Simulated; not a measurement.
# Mn2DyGe2, a composed functional: a self-consistent calculation at fixed positions

Program: an electronic-structure code (development build), plane waves with its own PAW datasets. The cell is a known structure type with other elements put in, then strained and with its atoms displaced. It was generated, and needn't be a real material.

## Input

Lengths are in Å, energies in eV and positions fractional. Keys for the starting density, mixing and convergence are left out.

```yaml
crystal:
  lattice:
    - [-0.018696, 4.055646, -0.019129]
    - [4.070714, -0.018696, 0.001742]
    - [2.023687, 2.043974, -5.484092]
  atoms:
    - { symbol: Mn, position: [0.778172, 0.205299, 0.498837] }
    - { symbol: Mn, position: [0.183374, 0.751751, 0.48611] }
    - { symbol: Dy, position: [0.06082, 0.045462, 0.969973] }
    - { symbol: Ge, position: [0.488031, 0.416426, 0.176621] }
    - { symbol: Ge, position: [0.569682, 0.661308, 0.782884] }
kpoints:
  mp_grid: { grid: [5, 5, 4], shift: [0.0, 0.5, 0.5] }
magnetization:
  spin_polarized: false
scf:
  occupations: { method: cold, width: 0.0811 }
hamiltonian:
  pseudopotentials: { kind: paw }
  xc: { exchange: r2scan, correlation: pbe }
basis:
  ecutwfc: 500
```

## Result

- Free energy: -27021.7247 eV per cell, -5404.3449 eV per atom (its zero depends on the PAW datasets)
- Energy extrapolated to zero smearing: -27021.7191 eV per cell
- Valence electrons: 78
- k-points at the start of the run: 50
- Spin: not polarised

Electrons near each atom are the smooth valence density's integral over a sphere (radii in Å: Mn 1.40, Dy 1.40, Ge 1.40). The spheres may overlap, only waves up to 11 Å⁻¹ are summed, and the values aren't ionic charges.

| Atom | Electrons |
|---|---|
| Mn 1 | 14.47 |
| Mn 2 | 14.35 |
| Dy 3 | 17.84 |
| Ge 4 | 13.26 |
| Ge 5 | 13.48 |

Long-wave Fourier components of the smooth valence density, as its integral over the cell times exp(-iG·r), in electrons:

| h k l | d, Å | Re | Im |
|---|---|---|---|
| 0 0 1 | 5.475 | -1.95 | 2.95 |
| 0 1 0 | 3.817 | 2.20 | 0.14 |
| 1 0 1 | 3.815 | -5.58 | -3.50 |
| 0 1 1 | 3.814 | -7.34 | 0.41 |
| 1 0 0 | 3.791 | -0.38 | -0.79 |
| 1 -1 0 | 2.886 | 10.4 | 0.13 |
| 1 1 1 | 2.860 | 9.53 | -17.0 |
| 0 0 2 | 2.738 | 16.2 | 2.46 |
| 1 0 2 | 2.726 | 29.9 | 2.27 |
| 0 1 -1 | 2.719 | 13.9 | -8.47 |
| 0 1 2 | 2.716 | 15.3 | 1.35 |
| 1 0 -1 | 2.700 | 3.40 | -6.24 |
| 1 -1 1 | 2.561 | 24.3 | 0.94 |
| 1 -1 -1 | 2.546 | 40.6 | -4.99 |

This state isn't known to be the ground state.
